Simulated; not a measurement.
# CeN2H6, r2SCAN: a self-consistent calculation at fixed positions

Program: an electronic-structure code (development build), plane waves with its own PAW datasets. The system is an isolated atom, molecule or cluster in a periodic box.

## Input

Lengths are in Å, energies in eV and positions fractional. Keys for the starting density, mixing and convergence are left out.

```yaml
crystal:
  lattice:
    - [11.915189, 0.0, 0.0]
    - [0.0, 12.10219, 0.0]
    - [0.0, 0.0, 10.648572]
  atoms:
    - { symbol: Ce, position: [0.412535732, 0.595104622, 0.532871325] }
    - { symbol: "N", position: [0.385178884, 0.367070142, 0.558044371] }
    - { symbol: H, position: [0.467102369, 0.317245378, 0.526981116] }
    - { symbol: H, position: [0.369705711, 0.345097401, 0.639448015] }
    - { symbol: H, position: [0.322224332, 0.341740789, 0.499878952] }
    - { symbol: "N", position: [0.631511305, 0.630668476, 0.446020788] }
    - { symbol: H, position: [0.677775668, 0.569596113, 0.439398869] }
    - { symbol: H, position: [0.645713011, 0.675079714, 0.360551985] }
    - { symbol: H, position: [0.668166288, 0.682754622, 0.503743269] }
kpoints:
  mp_grid: { grid: [1, 1, 1], shift: [0.0, 0.0, 0.0] }
magnetization:
  spin_polarized: false
scf:
  occupations: { method: fermi_dirac }
  lower_state_search: standard
hamiltonian:
  pseudopotentials: { kind: paw }
  xc: r2scan
basis:
  ecutwfc: 500
```

## Result

- Free energy: -7452.3019 eV per cell, -828.0335 eV per atom (its zero depends on the PAW datasets)
- Energy extrapolated to zero smearing: -7452.0496 eV per cell
- Valence electrons: 28
- k-points at the start of the run: 1
- Spin: not polarised

Electrons near each atom are the smooth valence density's integral over a sphere (radii in Å: Ce 1.40, N 1.02, H 0.66). The spheres may overlap, only waves up to 11 Å⁻¹ are summed, and the values aren't ionic charges.

| Atom | Electrons |
|---|---|
| Ce 1 | 9.25 |
| N 2 | 5.41 |
| H 3 | 0.69 |
| H 4 | 1.15 |
| H 5 | 0.95 |
| N 6 | 5.56 |
| H 7 | 1.15 |
| H 8 | 0.87 |
| H 9 | 1.03 |

Long-wave Fourier components of the smooth valence density, as its integral over the cell times exp(-iG·r), in electrons:

| h k l | d, Å | Re | Im |
|---|---|---|---|
| 0 1 0 | 12.102 | -19.0 | 6.04 |
| 1 0 0 | 11.915 | -19.9 | -4.93 |
| 0 0 1 | 10.649 | -24.4 | 2.22 |
| 1 1 0 | 8.491 | 8.96 | -0.40 |
| 1 -1 0 | 8.491 | 18.5 | 7.88 |
| 0 1 1 | 7.995 | 19.3 | -6.83 |
| 0 1 -1 | 7.995 | 14.1 | -3.60 |
| 1 0 1 | 7.940 | 22.1 | 2.19 |
| 1 0 -1 | 7.940 | 13.0 | 6.37 |
| 1 1 1 | 6.639 | -12.5 | 2.54 |
| 1 1 -1 | 6.639 | -3.35 | -1.88 |
| 1 -1 1 | 6.639 | -17.7 | -6.09 |
| 1 -1 -1 | 6.639 | -14.9 | -7.72 |
| 0 2 0 | 6.051 | 1.07 | -8.33 |

This state isn't known to be the ground state.
